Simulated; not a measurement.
# O4Mo2P, PBE with spin-orbit coupling: a self-consistent calculation at fixed positions

Program: an electronic-structure code (development build), plane waves with its own PAW datasets. The cell is a crystal's, with a point defect. It was generated, and needn't be a real material.

## Input

Lengths are in Å, energies in eV and positions fractional. Keys for the starting density, mixing and convergence are left out.

```yaml
crystal:
  lattice:
    - [5.324767, -8.5e-05, -7.3e-05]
    - [-8.5e-05, 5.324883, 3.0e-05]
    - [-4.2e-05, 1.8e-05, 3.090789]
  atoms:
    - { symbol: O, position: [0.259668, 0.293432, 0.999582] }
    - { symbol: O, position: [0.198013, 0.770828, 0.439281] }
    - { symbol: O, position: [0.712034, 0.657482, 0.000993] }
    - { symbol: O, position: [0.770162, 0.169963, 0.484259] }
    - { symbol: Mo, position: [0.017456, 0.996211, 0.030856], spin: 2, spin_axis: [-0.49645, -0.04663, -0.86681] }
    - { symbol: Mo, position: [0.494652, 0.548972, 0.423503], spin: 2, spin_axis: [-0.49645, -0.04663, -0.86681] }
    - { symbol: P, position: [0.014053, 0.567152, 0.675762] }
kpoints:
  mp_grid: { grid: [4, 4, 6], shift: [0.5, 0.5, 0.0] }
magnetization:
  noncollinear: true
  spin_orbit: true
scf:
  occupations: { method: fermi_dirac, width: 0.1192 }
hamiltonian:
  pseudopotentials: { kind: paw_fr }
  xc: pbe
basis:
  ecutwfc: 420
```

## Result

- Free energy: -12933.4778 eV per cell, -1847.6397 eV per atom (its zero depends on the PAW datasets)
- Energy extrapolated to zero smearing: -12933.3605 eV per cell
- Valence electrons: 57
- k-points at the start of the run: 96
- Spin: spinor wavefunctions
- Total spin moment of the cell: about (-0.2, -0.8, -0.5) μB

Electrons near each atom are the smooth valence density's integral over a sphere (radii in Å: O 0.95, Mo 1.40, P 1.39). The spheres may overlap, only waves up to 11 Å⁻¹ are summed, and the values aren't ionic charges. The spin moments are the program's own, under a smooth weight round each atom that overlaps its neighbours', so an atom can show some of a neighbour's spin and they needn't add up to the total.

| Atom | Electrons | Spin moment (x, y, z), μB |
|---|---|---|
| O 1 | 5.57 | -0.01, -0.03, -0.02 |
| O 2 | 5.95 | -0.01, -0.06, -0.04 |
| O 3 | 5.78 | -0.03, -0.10, -0.06 |
| O 4 | 5.52 | 0.00, -0.01, 0.00 |
| Mo 5 | 12.73 | 0.04, 0.05, 0.04 |
| Mo 6 | 12.97 | -0.18, -0.63, -0.39 |
| P 7 | 5.61 | 0.00, -0.01, -0.01 |

Long-wave Fourier components of the smooth valence density, as its integral over the cell times exp(-iG·r), in electrons:

| h k l | d, Å | Re | Im |
|---|---|---|---|
| 0 1 0 | 5.325 | -3.72 | 4.88 |
| 1 0 0 | 5.325 | 4.22 | -1.72 |
| 1 -1 0 | 3.765 | 16.6 | 1.20 |
| 1 1 0 | 3.765 | 17.3 | -1.23 |
| 0 0 1 | 3.091 | 0.23 | -5.72 |
| 1 0 -1 | 2.673 | 10.2 | -3.48 |
| 0 1 1 | 2.673 | 8.71 | -2.17 |
| 0 1 -1 | 2.673 | 5.41 | -2.82 |
| 1 0 1 | 2.673 | 7.85 | 1.35 |
| 0 2 0 | 2.662 | 1.81 | -8.59 |
| 2 0 0 | 2.662 | -0.16 | -4.06 |
| 1 -1 -1 | 2.389 | 13.6 | -0.70 |
| 1 1 -1 | 2.389 | -10.7 | 3.42 |
| 1 -1 1 | 2.389 | 14.9 | -6.43 |

This state isn't known to be the ground state.
